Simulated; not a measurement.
# As4Pa2, PBEsol: a self-consistent calculation at fixed positions

Program: an electronic-structure code (development build), plane waves with its own PAW datasets. The cell is strained, with displaced atoms. It was generated, and needn't be a real material.

## Input

Lengths are in Å, energies in eV and positions fractional. Keys for the starting density, mixing and convergence are left out.

```yaml
crystal:
  lattice:
    - [3.977116, 0.02997, 0.112256]
    - [0.02997, 4.07944, 0.059604]
    - [0.229915, 0.122077, 8.141099]
  atoms:
    - { symbol: As, position: [0.959082, 0.464619, 0.322278] }
    - { symbol: As, position: [0.500353, 0.005259, 0.646727] }
    - { symbol: As, position: [0.016789, 0.985869, 0.031044] }
    - { symbol: As, position: [0.536057, 0.492753, 0.985451] }
    - { symbol: Pa, position: [0.047015, 0.500275, 0.705435] }
    - { symbol: Pa, position: [0.445049, 0.037718, 0.273373] }
kpoints:
  mp_grid: { grid: [5, 5, 3], shift: [0.5, 0.0, 0.5] }
magnetization:
  spin_polarized: false
scf:
  occupations: { method: gaussian, width: 0.0371 }
  lower_state_search: "off"
hamiltonian:
  pseudopotentials: { kind: paw }
  xc: pbesol
basis:
  ecutwfc: 420
```

## Result

- Free energy: -46190.0296 eV per cell, -7698.3383 eV per atom (its zero depends on the PAW datasets)
- Energy extrapolated to zero smearing: -46190.0286 eV per cell
- Valence electrons: 86
- k-points at the start of the run: 38
- Spin: not polarised

Electrons near each atom are the smooth valence density's integral over a sphere (radii in Å: As 1.40, Pa 1.40). The spheres may overlap, only waves up to 11 Å⁻¹ are summed, and the values aren't ionic charges.

| Atom | Electrons |
|---|---|
| As 1 | 14.35 |
| As 2 | 14.30 |
| As 3 | 14.12 |
| As 4 | 14.04 |
| Pa 5 | 9.69 |
| Pa 6 | 9.85 |

Long-wave Fourier components of the smooth valence density, as its integral over the cell times exp(-iG·r), in electrons:

| h k l | d, Å | Re | Im |
|---|---|---|---|
| 0 0 1 | 8.129 | 8.42 | -3.20 |
| 0 1 0 | 4.078 | 0.11 | -4.28 |
| 0 0 2 | 4.064 | -1.00 | -6.18 |
| 1 0 0 | 3.972 | -0.09 | -0.07 |
| 0 1 1 | 3.688 | -4.61 | 5.55 |
| 1 0 1 | 3.651 | 3.02 | -9.47 |
| 0 1 -1 | 3.603 | 1.88 | -1.71 |
| 1 0 -1 | 3.492 | -0.44 | 11.4 |
| 1 0 2 | 2.924 | -6.29 | 10.5 |
| 0 1 2 | 2.921 | 4.42 | -16.4 |
| 1 1 0 | 2.865 | -7.39 | -5.32 |
| 0 1 -2 | 2.838 | 0.19 | 21.7 |
| 1 -1 0 | 2.826 | -7.87 | -6.20 |
| 1 0 -2 | 2.764 | -0.14 | -6.16 |

This state isn't known to be the ground state.
